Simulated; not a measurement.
# Pt2Os2, PBE: a self-consistent calculation at fixed positions

Program: an electronic-structure code (development build), plane waves with its own PAW datasets. The cell is a known structure type with other elements put in, at an estimated volume. It was generated, and needn't be a real material.

## Input

Lengths are in Å, energies in eV and positions fractional. Keys for the starting density, mixing and convergence are left out.

```yaml
crystal:
  lattice:
    - [3.26687416, 0.0, 0.0]
    - [0.0, 3.26687416, 0.0]
    - [0.0, 0.0, 5.7385222]
  atoms:
    - { symbol: Pt, position: [0.5, 0.0, 0.0] }
    - { symbol: Pt, position: [0.0, 0.5, 0.5] }
    - { symbol: Os, position: [0.0, 0.0, 0.25], spin: 2, spin_axis: [0.45741, -0.85596, -0.24106] }
    - { symbol: Os, position: [0.0, 0.0, 0.75], spin: 2, spin_axis: [0.3134, -0.91017, 0.27088] }
kpoints:
  mp_grid: { grid: [6, 6, 3], shift: [0.5, 0.5, 0.5] }
magnetization:
  noncollinear: true
  spin_orbit: false
scf:
  occupations: { method: fermi_dirac }
hamiltonian:
  pseudopotentials: { kind: paw }
  xc: pbe
basis:
  ecutwfc: 420
```

## Result

- Free energy: -47800.0515 eV per cell, -11950.0129 eV per atom (its zero depends on the PAW datasets)
- Energy extrapolated to zero smearing: -47800.0006 eV per cell
- Valence electrons: 68
- k-points at the start of the run: 12
- Spin: spinor wavefunctions, with every site's spin moment under 0.01 μB

Electrons near each atom are the smooth valence density's integral over a sphere (radii in Å: Pt 1.40, Os 1.40). The spheres may overlap, only waves up to 11 Å⁻¹ are summed, and the values aren't ionic charges.

| Atom | Electrons |
|---|---|
| Pt 1 | 18.64 |
| Pt 2 | 18.64 |
| Os 3 | 16.46 |
| Os 4 | 16.46 |

Long-wave Fourier components of the smooth valence density, as its integral over the cell times exp(-iG·r), in electrons:

| h k l | d, Å | Re | Im |
|---|---|---|---|
| 0 1 0 | 3.267 | 19.6 | 0.00 |
| 1 0 0 | 3.267 | 19.6 | 0.00 |
| 0 0 2 | 2.869 | 3.38 | 0.00 |
| 0 1 1 | 2.839 | 20.5 | 0.00 |
| 0 1 -1 | 2.839 | 20.5 | 0.00 |
| 1 0 1 | 2.839 | -20.5 | 0.00 |
| 1 0 -1 | 2.839 | -20.5 | 0.00 |
| 1 1 0 | 2.310 | -2.66 | 0.00 |
| 1 -1 0 | 2.310 | -2.66 | 0.00 |
| 0 1 2 | 2.156 | -11.8 | 0.00 |
| 0 1 -2 | 2.156 | -11.8 | 0.00 |
| 1 0 2 | 2.156 | -11.8 | 0.00 |
| 1 0 -2 | 2.156 | -11.8 | 0.00 |
| 1 1 2 | 1.799 | -18.7 | 0.00 |

This state isn't known to be the ground state.
